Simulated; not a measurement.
# BiB8La4, r2SCAN: a self-consistent calculation at fixed positions

Program: an electronic-structure code (development build), plane waves with its own PAW datasets. The system is an isolated atom, molecule or cluster in a periodic box.

## Input

Lengths are in Å, energies in eV and positions fractional. Keys for the starting density, mixing and convergence are left out.

```yaml
crystal:
  lattice:
    - [12.951697, 0.0, 0.0]
    - [0.0, 15.691865, 0.0]
    - [0.0, 0.0, 15.379762]
  atoms:
    - { symbol: Bi, position: [0.63778719, 0.576379111, 0.513909267] }
    - { symbol: B, position: [0.559773638, 0.674148323, 0.441986569] }
    - { symbol: La, position: [0.4019207, 0.701038064, 0.513626764] }
    - { symbol: B, position: [0.508447222, 0.606375417, 0.595608947] }
    - { symbol: La, position: [0.414763628, 0.479289137, 0.613204968] }
    - { symbol: B, position: [0.570550722, 0.45326995, 0.541115315] }
    - { symbol: B, position: [0.518048246, 0.38621351, 0.694971189] }
    - { symbol: La, position: [0.518522289, 0.614482049, 0.305028811] }
    - { symbol: B, position: [0.621199575, 0.519825223, 0.386655549] }
    - { symbol: B, position: [0.36221281, 0.640292359, 0.378102874] }
    - { symbol: B, position: [0.37043168, 0.418012499, 0.478026528] }
    - { symbol: La, position: [0.527882205, 0.392779865, 0.404845089] }
    - { symbol: B, position: [0.632573395, 0.298961936, 0.484362059] }
kpoints:
  mp_grid: { grid: [1, 1, 1], shift: [0.0, 0.0, 0.0] }
magnetization:
  spin_polarized: true
scf:
  occupations: { method: methfessel_paxton, width: 0.0102 }
hamiltonian:
  pseudopotentials: { kind: paw }
  xc: r2scan
basis:
  ecutwfc: 500
```

## Result

- Free energy: -38689.6613 eV per cell, -2976.1278 eV per atom (its zero depends on the PAW datasets)
- Energy extrapolated to zero smearing: -38689.6613 eV per cell
- Valence electrons: 83
- k-points at the start of the run: 1
- Spin: collinear
- Total spin moment of the cell: about 3.0 μB

Electrons near each atom are the smooth valence density's integral over a sphere (radii in Å: Bi 1.40, B 1.15, La 1.40). The spheres may overlap, only waves up to 11 Å⁻¹ are summed, and the values aren't ionic charges. The spin moments are the program's own, from other spheres that don't overlap.

| Atom | Electrons | Spin moment, μB |
|---|---|---|
| Bi 1 | 13.34 | 0.01 |
| B 2 | 2.78 | -0.02 |
| La 3 | 8.51 | 0.12 |
| B 4 | 2.76 | 0.08 |
| La 5 | 8.65 | 0.00 |
| B 6 | 2.72 | 0.08 |
| B 7 | 2.15 | 0.36 |
| La 8 | 8.51 | 0.12 |
| B 9 | 2.77 | 0.07 |
| B 10 | 2.49 | 0.68 |
| B 11 | 2.43 | -0.51 |
| La 12 | 8.64 | 0.00 |
| B 13 | 2.15 | 0.39 |

Long-wave Fourier components of the smooth valence density, as its integral over the cell times exp(-iG·r), in electrons:

| h k l | d, Å | Re | Im |
|---|---|---|---|
| 0 1 0 | 15.692 | -59.6 | 15.5 |
| 0 0 1 | 15.380 | -64.5 | -7.18 |
| 1 0 0 | 12.952 | -65.9 | 5.68 |
| 0 1 1 | 10.984 | 51.1 | -8.47 |
| 0 1 -1 | 10.984 | 40.1 | -15.8 |
| 1 1 0 | 9.989 | 49.3 | -17.8 |
| 1 -1 0 | 9.989 | 45.3 | 5.10 |
| 1 0 1 | 9.907 | 53.8 | 0.84 |
| 1 0 -1 | 9.907 | 45.9 | -11.8 |
| 1 1 1 | 8.377 | -45.3 | 10.5 |
| 1 1 -1 | 8.377 | -28.6 | 19.2 |
| 1 -1 1 | 8.377 | -32.1 | -4.85 |
| 1 -1 -1 | 8.377 | -34.7 | -0.05 |
| 0 2 0 | 7.846 | 15.5 | -14.4 |

This state isn't known to be the ground state.
